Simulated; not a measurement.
# NaSr2Rh, PBE with spin-orbit coupling: a self-consistent calculation at fixed positions

Program: an electronic-structure code (development build), plane waves with its own PAW datasets. The cell is a known structure type with other elements put in, at an estimated volume. It was generated, and needn't be a real material.

## Input

Lengths are in Å, energies in eV and positions fractional. Keys for the starting density, mixing and convergence are left out.

```yaml
crystal:
  lattice:
    - [3.92254514, 0.0, 0.0]
    - [-1.96127257, 3.39702725, 0.0]
    - [0.0, -2.26468079, 6.55530311]
  atoms:
    - { symbol: Na, position: [0.0, 0.0, 0.0] }
    - { symbol: Sr, position: [0.234, 0.468, 0.702] }
    - { symbol: Sr, position: [0.766, 0.532, 0.298] }
    - { symbol: Rh, position: [0.5, 0.0, 0.5], spin: 1, spin_axis: [0.0, -0.32654, 0.94518] }
kpoints:
  mp_grid: { grid: [5, 6, 3], shift: [0.0, 0.5, 0.0] }
magnetization:
  noncollinear: true
  spin_orbit: true
scf:
  occupations: { method: gaussian, width: 0.0232 }
hamiltonian:
  pseudopotentials: { kind: paw_fr }
  xc: pbe
basis:
  ecutwfc: 420
```

## Result

- Free energy: -14977.7646 eV per cell, -3744.4412 eV per atom (its zero depends on the PAW datasets)
- Energy extrapolated to zero smearing: -14977.7643 eV per cell
- Valence electrons: 46
- k-points at the start of the run: 45
- Spin: spinor wavefunctions
- Total spin moment of the cell: about (0.0, 0.0, 0.1) μB

Electrons near each atom are the smooth valence density's integral over a sphere (radii in Å: Na 1.40, Sr 1.40, Rh 1.40). The spheres may overlap, only waves up to 11 Å⁻¹ are summed, and the values aren't ionic charges. The spin moments are the program's own, under a smooth weight round each atom that overlaps its neighbours', so an atom can show some of a neighbour's spin and they needn't add up to the total.

| Atom | Electrons | Spin moment (x, y, z), μB |
|---|---|---|
| Na 1 | 8.46 | 0.00, 0.00, 0.01 |
| Sr 2 | 8.48 | 0.00, 0.00, 0.01 |
| Sr 3 | 8.48 | 0.00, 0.00, 0.01 |
| Rh 4 | 16.66 | 0.00, 0.00, 0.01 |

Long-wave Fourier components of the smooth valence density, as its integral over the cell times exp(-iG·r), in electrons:

| h k l | d, Å | Re | Im |
|---|---|---|---|
| 0 0 1 | 6.555 | -12.2 | 0.00 |
| 0 1 -1 | 3.348 | -3.91 | 0.00 |
| 1 0 0 | 3.348 | -3.91 | 0.00 |
| 1 -1 0 | 3.348 | -3.91 | 0.00 |
| 0 0 2 | 3.278 | 9.94 | 0.00 |
| 0 1 0 | 3.211 | 8.36 | 0.00 |
| 1 0 -1 | 3.211 | 8.36 | 0.00 |
| 1 -1 1 | 3.211 | 8.36 | 0.00 |
| 0 1 -2 | 2.795 | 24.3 | 0.00 |
| 1 0 1 | 2.795 | 24.3 | 0.00 |
| 1 -1 -1 | 2.795 | 24.3 | 0.00 |
| 0 1 1 | 2.571 | 0.50 | 0.00 |
| 1 0 -2 | 2.571 | 0.51 | 0.00 |
| 1 -1 2 | 2.571 | 0.51 | 0.00 |

This state isn't known to be the ground state.
